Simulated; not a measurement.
# Au6Ga4Rb2, PBE: a self-consistent calculation at fixed positions

Program: an electronic-structure code (development build), plane waves with its own PAW datasets. The cell is a known structure type with other elements put in, then strained and with its atoms displaced. It was generated, and needn't be a real material.

## Input

Lengths are in Å, energies in eV and positions fractional. Keys for the starting density, mixing and convergence are left out.

```yaml
crystal:
  lattice:
    - [0.04895, 4.382155, -0.02161]
    - [7.960199, -2.098065, -0.049404]
    - [3.322506, 0.077505, -7.802808]
  atoms:
    - { symbol: Au, position: [0.687627, 0.368977, 0.55423] }
    - { symbol: Au, position: [0.303287, 0.607105, 0.45872] }
    - { symbol: Ga, position: [0.530376, 0.047242, 0.768082] }
    - { symbol: Ga, position: [0.474966, 0.962612, 0.222254] }
    - { symbol: Ga, position: [0.215161, 0.412731, 0.29054] }
    - { symbol: Ga, position: [0.809046, 0.594816, 0.69417] }
    - { symbol: Au, position: [0.063154, 0.127165, 0.584973] }
    - { symbol: Au, position: [0.93426, 0.875623, 0.405457] }
    - { symbol: Rb, position: [0.132013, 0.257233, 0.960447] }
    - { symbol: Rb, position: [0.859685, 0.72421, 0.042544] }
    - { symbol: Au, position: [0.578322, 0.170455, 0.366824] }
    - { symbol: Au, position: [0.42813, 0.826937, 0.626908] }
kpoints:
  mp_grid: { grid: [4, 3, 3], shift: [0.0, 0.5, 0.5] }
magnetization:
  spin_polarized: false
scf:
  occupations: { method: fermi_dirac }
  lower_state_search: "off"
hamiltonian:
  pseudopotentials: { kind: paw }
  xc: pbe
basis:
  ecutwfc: 420
```

## Result

- Free energy: -100563.5831 eV per cell, -8380.2986 eV per atom (its zero depends on the PAW datasets)
- Energy extrapolated to zero smearing: -100563.5041 eV per cell
- Valence electrons: 184
- k-points at the start of the run: 19
- Spin: not polarised

Electrons near each atom are the smooth valence density's integral over a sphere (radii in Å: Au 1.40, Ga 1.40, Rb 1.40). The spheres may overlap, only waves up to 11 Å⁻¹ are summed, and the values aren't ionic charges.

| Atom | Electrons |
|---|---|
| Au 1 | 18.03 |
| Au 2 | 17.94 |
| Ga 3 | 12.19 |
| Ga 4 | 12.14 |
| Ga 5 | 12.01 |
| Ga 6 | 12.03 |
| Au 7 | 17.97 |
| Au 8 | 17.97 |
| Rb 9 | 7.47 |
| Rb 10 | 7.47 |
| Au 11 | 18.01 |
| Au 12 | 17.98 |

Long-wave Fourier components of the smooth valence density, as its integral over the cell times exp(-iG·r), in electrons:

| h k l | d, Å | Re | Im |
|---|---|---|---|
| 0 0 1 | 7.777 | -75.9 | -0.39 |
| 0 1 0 | 7.322 | 16.9 | -2.32 |
| 0 1 1 | 6.870 | -4.11 | -0.07 |
| 0 1 -1 | 4.509 | 4.91 | 1.45 |
| 1 0 0 | 4.217 | -16.7 | 0.52 |
| 0 1 2 | 4.196 | -6.46 | 2.03 |
| 1 -1 0 | 4.178 | -15.2 | 0.81 |
| 0 2 1 | 3.979 | 15.9 | -2.77 |
| 1 0 1 | 3.917 | -5.57 | -0.02 |
| 0 0 2 | 3.889 | 6.15 | -4.23 |
| 1 -1 -1 | 3.852 | -2.55 | 0.80 |
| 0 2 0 | 3.661 | 2.05 | -2.57 |
| 1 -1 1 | 3.530 | 14.5 | -3.04 |
| 1 0 -1 | 3.528 | 18.5 | -0.46 |

This state isn't known to be the ground state.
